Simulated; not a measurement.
# La3Mg3Tl3, a composed functional: a self-consistent calculation at fixed positions

Program: an electronic-structure code (development build), plane waves with its own PAW datasets. The cell is a known structure type with other elements put in, at an estimated volume, with no exact symmetry. It was generated, and needn't be a real material.

## Input

Lengths are in Å, energies in eV and positions fractional. Keys for the starting density, mixing and convergence are left out.

```yaml
crystal:
  lattice:
    - [7.84936456, -0.00808496, -0.02347219]
    - [-3.93168446, 6.79615064, 0.04488594]
    - [-0.01435552, 0.02341068, 4.75670001]
  atoms:
    - { symbol: La, position: [0.421898, 0.998772, 0.991247] }
    - { symbol: La, position: [0.579172, 0.573611, 0.004732] }
    - { symbol: La, position: [0.99752, 0.418884, 0.995149] }
    - { symbol: Mg, position: [0.761031, 0.002112, 0.500741] }
    - { symbol: Mg, position: [0.24003, 0.244827, 0.495564] }
    - { symbol: Mg, position: [0.003729, 0.756792, 0.500065] }
    - { symbol: Tl, position: [0.004969, 0.002782, 0.003794] }
    - { symbol: Tl, position: [0.665664, 0.334763, 0.516516] }
    - { symbol: Tl, position: [0.330976, 0.675425, 0.505718] }
kpoints:
  mp_grid: { grid: [3, 3, 4], shift: [0.5, 0.5, 0.5] }
magnetization:
  spin_polarized: false
scf:
  occupations: { method: cold, width: 0.2795 }
  lower_state_search: "off"
hamiltonian:
  pseudopotentials: { kind: paw }
  xc: { exchange: r2scan, correlation: pbesol }
basis:
  ecutwfc: 500
```

## Result

- Free energy: -59032.3869 eV per cell, -6559.1541 eV per atom (its zero depends on the PAW datasets)
- Energy extrapolated to zero smearing: -59032.4176 eV per cell
- Valence electrons: 102
- k-points at the start of the run: 18
- Spin: not polarised

Electrons near each atom are the smooth valence density's integral over a sphere (radii in Å: La 1.40, Mg 1.40, Tl 1.40). The spheres may overlap, only waves up to 11 Å⁻¹ are summed, and the values aren't ionic charges.

| Atom | Electrons |
|---|---|
| La 1 | 8.17 |
| La 2 | 8.15 |
| La 3 | 8.16 |
| Mg 4 | 8.85 |
| Mg 5 | 8.86 |
| Mg 6 | 8.87 |
| Tl 7 | 11.47 |
| Tl 8 | 11.52 |
| Tl 9 | 11.51 |

Long-wave Fourier components of the smooth valence density, as its integral over the cell times exp(-iG·r), in electrons:

| h k l | d, Å | Re | Im |
|---|---|---|---|
| 1 -1 0 | 6.802 | 2.51 | -0.62 |
| 0 1 0 | 6.792 | 3.50 | -0.27 |
| 1 0 0 | 6.790 | 3.69 | -0.51 |
| 0 0 1 | 4.756 | -14.3 | 1.37 |
| 1 -2 0 | 3.925 | 12.0 | 6.79 |
| 2 -1 0 | 3.925 | 12.8 | -3.89 |
| 1 1 0 | 3.919 | 13.4 | 3.84 |
| 1 -1 -1 | 3.917 | 4.70 | 1.53 |
| 0 1 1 | 3.914 | 4.94 | -1.03 |
| 1 0 -1 | 3.896 | 4.91 | 0.95 |
| 1 0 1 | 3.895 | 3.80 | -0.63 |
| 1 -1 1 | 3.880 | 5.78 | -1.80 |
| 0 1 -1 | 3.878 | 4.01 | -0.07 |
| 2 -2 0 | 3.401 | 3.35 | -0.22 |

This state isn't known to be the ground state.
